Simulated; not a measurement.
# Cl7Rh2H4, r2SCAN: a self-consistent calculation at fixed positions

Program: an electronic-structure code (development build), plane waves with its own PAW datasets. The cell is a crystal's, with a point defect. It was generated, and needn't be a real material.

## Input

Lengths are in Å, energies in eV and positions fractional. Keys for the starting density, mixing and convergence are left out.

```yaml
crystal:
  lattice:
    - [4.854279, 3.844834, 0.088319]
    - [4.795612, -3.771324, 0.029781]
    - [-0.09457, -0.058734, -7.562438]
  atoms:
    - { symbol: Cl, position: [0.775724, 0.778958, 0.002274] }
    - { symbol: Cl, position: [0.70554, 0.702777, 0.506481] }
    - { symbol: Cl, position: [0.217656, 0.231238, 0.048161] }
    - { symbol: Rh, position: [0.977586, 0.031116, 0.001911] }
    - { symbol: Rh, position: [0.501779, 0.442981, 0.489247] }
    - { symbol: H, position: [0.033162, 0.53611, 0.743408] }
    - { symbol: H, position: [0.541832, 0.977558, 0.26995] }
    - { symbol: H, position: [0.026034, 0.498374, 0.257302] }
    - { symbol: H, position: [0.451989, 0.038603, 0.747871] }
    - { symbol: Cl, position: [0.83331, 0.210202, 0.777678] }
    - { symbol: Cl, position: [0.680597, 0.325884, 0.316591] }
    - { symbol: Cl, position: [0.200436, 0.779346, 0.207748] }
    - { symbol: Cl, position: [0.356583, 0.661392, 0.728364] }
kpoints:
  mp_grid: { grid: [3, 3, 3], shift: [0.5, 0.0, 0.0] }
magnetization:
  spin_polarized: false
scf:
  occupations: { method: fermi_dirac }
  lower_state_search: "off"
hamiltonian:
  pseudopotentials: { kind: paw }
  xc: r2scan
total_charge: -1
basis:
  ecutwfc: 500
```

## Result

- Free energy: -20466.2455 eV per cell, -1574.3266 eV per atom (its zero depends on the PAW datasets)
- Energy extrapolated to zero smearing: -20466.0814 eV per cell
- Valence electrons: 88
- k-points at the start of the run: 14
- Spin: not polarised

Electrons near each atom are the smooth valence density's integral over a sphere (radii in Å: Cl 1.28, Rh 1.40, H 0.66). The spheres may overlap, only waves up to 11 Å⁻¹ are summed, and the values aren't ionic charges.

| Atom | Electrons |
|---|---|
| Cl 1 | 6.26 |
| Cl 2 | 6.22 |
| Cl 3 | 6.29 |
| Rh 4 | 16.72 |
| Rh 5 | 17.12 |
| H 6 | 0.39 |
| H 7 | 0.40 |
| H 8 | 0.39 |
| H 9 | 0.42 |
| Cl 10 | 6.35 |
| Cl 11 | 7.19 |
| Cl 12 | 6.17 |
| Cl 13 | 6.18 |

Long-wave Fourier components of the smooth valence density, as its integral over the cell times exp(-iG·r), in electrons:

| h k l | d, Å | Re | Im |
|---|---|---|---|
| 0 0 1 | 7.560 | 5.30 | -2.25 |
| 1 0 0 | 6.021 | -0.99 | 7.82 |
| 0 1 0 | 5.934 | -2.49 | -2.42 |
| 1 1 0 | 4.823 | 30.5 | 0.05 |
| 1 0 -1 | 4.774 | 35.2 | -5.14 |
| 0 1 -1 | 4.675 | 31.6 | -1.29 |
| 0 1 1 | 4.660 | 30.6 | -0.73 |
| 1 0 1 | 4.648 | 30.7 | -4.74 |
| 1 1 -1 | 4.112 | -6.72 | -2.81 |
| 1 1 1 | 4.022 | -2.43 | -1.58 |
| 1 -1 0 | 3.807 | 22.9 | 1.74 |
| 0 0 2 | 3.780 | 19.3 | -0.11 |
| 1 -1 -1 | 3.421 | 14.7 | 9.88 |
| 1 -1 1 | 3.380 | -6.73 | 8.83 |

This state isn't known to be the ground state.
